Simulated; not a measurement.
# CaF6Pd, PBE: a self-consistent calculation at fixed positions

Program: an electronic-structure code (development build), plane waves with its own PAW datasets. The cell is strained, with displaced atoms. It was generated, and needn't be a real material.

## Input

Lengths are in Å, energies in eV and positions fractional. Keys for the starting density, mixing and convergence are left out.

```yaml
crystal:
  lattice:
    - [2.652639, 4.688023, -0.079861]
    - [-2.61851, 4.668319, -0.092741]
    - [-2.617817, 1.456155, 4.894349]
  atoms:
    - { symbol: Ca, position: [0.50743, 0.997217, 0.512085] }
    - { symbol: F, position: [0.253925, 0.83738, 0.797978] }
    - { symbol: F, position: [0.906165, 0.451397, 0.790037] }
    - { symbol: F, position: [0.633142, 0.112509, 0.800272] }
    - { symbol: F, position: [0.749049, 0.135314, 0.22528] }
    - { symbol: F, position: [0.101153, 0.530868, 0.212214] }
    - { symbol: F, position: [0.365112, 0.891862, 0.197888] }
    - { symbol: Pd, position: [0.99001, 0.990136, 0.99934] }
kpoints:
  mp_grid: { grid: [4, 5, 4], shift: [0.5, 0.5, 0.0] }
magnetization:
  spin_polarized: false
scf:
  occupations: { method: cold, width: 0.1316 }
  lower_state_search: "off"
hamiltonian:
  pseudopotentials: { kind: paw }
  xc: pbe
basis:
  ecutwfc: 420
```

## Result

- Free energy: -13641.3010 eV per cell, -1705.1626 eV per atom (its zero depends on the PAW datasets)
- Energy extrapolated to zero smearing: -13641.3010 eV per cell
- Valence electrons: 70
- k-points at the start of the run: 40
- Spin: not polarised

Electrons near each atom are the smooth valence density's integral over a sphere (radii in Å: Ca 1.40, F 0.96, Pd 1.40). The spheres may overlap, only waves up to 11 Å⁻¹ are summed, and the values aren't ionic charges.

| Atom | Electrons |
|---|---|
| Ca 1 | 8.54 |
| F 2 | 6.69 |
| F 3 | 6.66 |
| F 4 | 6.74 |
| F 5 | 6.68 |
| F 6 | 6.68 |
| F 7 | 6.66 |
| Pd 8 | 17.90 |

Long-wave Fourier components of the smooth valence density, as its integral over the cell times exp(-iG·r), in electrons:

| h k l | d, Å | Re | Im |
|---|---|---|---|
| 0 0 1 | 4.927 | 17.3 | 0.38 |
| 1 1 0 | 4.507 | 8.18 | 2.44 |
| 1 0 0 | 4.381 | 8.55 | 0.92 |
| 0 1 1 | 4.344 | 9.38 | 1.11 |
| 1 0 -1 | 3.934 | 23.4 | 0.03 |
| 0 1 0 | 3.932 | 24.8 | 0.78 |
| 1 1 1 | 3.886 | 24.5 | 1.22 |
| 1 1 -1 | 2.953 | 12.7 | 0.42 |
| 1 0 1 | 2.863 | 12.9 | -0.78 |
| 0 1 2 | 2.844 | 14.5 | 1.05 |
| 2 1 0 | 2.692 | 0.68 | 1.12 |
| 1 2 1 | 2.674 | 1.22 | 0.91 |
| 1 -1 -1 | 2.635 | 0.21 | 0.59 |
| 0 1 -1 | 2.509 | 5.52 | 1.27 |

This state isn't known to be the ground state.
